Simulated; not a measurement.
# YRe, a composed functional: a self-consistent calculation at fixed positions

Program: an electronic-structure code (development build), plane waves with its own PAW datasets. The cell is a known structure type with other elements put in, at an estimated volume. It was generated, and needn't be a real material.

## Input

Lengths are in Å, energies in eV and positions fractional. Keys for the starting density, mixing and convergence are left out.

```yaml
crystal:
  lattice:
    - [0.0, 2.64174137, 2.64174137]
    - [2.64174137, 0.0, 2.64174137]
    - [2.64174137, 2.64174137, 0.0]
  atoms:
    - { symbol: "Y", position: [0.0, 0.0, 0.0] }
    - { symbol: Re, position: [0.5, 0.5, 0.5] }
kpoints:
  mp_grid: { grid: [6, 6, 6], shift: [0.0, 0.0, 0.0] }
magnetization:
  spin_polarized: false
scf:
  occupations: { method: fermi_dirac }
  lower_state_search: "off"
hamiltonian:
  pseudopotentials: { kind: paw }
  xc: { exchange: rpbe, correlation: lda }
basis:
  ecutwfc: 420
```

## Result

- Free energy: -14863.4719 eV per cell, -7431.7360 eV per atom (its zero depends on the PAW datasets)
- Energy extrapolated to zero smearing: -14863.4307 eV per cell
- Valence electrons: 26
- k-points at the start of the run: 16
- Spin: not polarised

Electrons near each atom are the smooth valence density's integral over a sphere (radii in Å: Y 1.40, Re 1.40). The spheres may overlap, only waves up to 11 Å⁻¹ are summed, and the values aren't ionic charges.

| Atom | Electrons |
|---|---|
| Y 1 | 9.67 |
| Re 2 | 13.98 |

Long-wave Fourier components of the smooth valence density, as its integral over the cell times exp(-iG·r), in electrons:

| h k l | d, Å | Re | Im |
|---|---|---|---|
| 0 0 1 | 3.050 | -3.01 | 0.00 |
| 0 1 0 | 3.050 | -3.01 | 0.00 |
| 1 0 0 | 3.050 | -3.01 | 0.00 |
| 1 1 1 | 3.050 | -3.01 | 0.00 |
| 0 1 1 | 2.642 | 11.7 | 0.00 |
| 1 0 1 | 2.642 | 11.7 | 0.00 |
| 1 1 0 | 2.642 | 11.7 | 0.00 |
| 0 1 -1 | 1.868 | 6.44 | 0.00 |
| 1 0 -1 | 1.868 | 6.44 | 0.00 |
| 1 1 2 | 1.868 | 6.44 | 0.00 |
| 1 2 1 | 1.868 | 6.44 | 0.00 |
| 1 -1 0 | 1.868 | 6.44 | 0.00 |
| 2 1 1 | 1.868 | 6.44 | 0.00 |
| 0 1 2 | 1.593 | -1.17 | 0.00 |

This state isn't known to be the ground state.
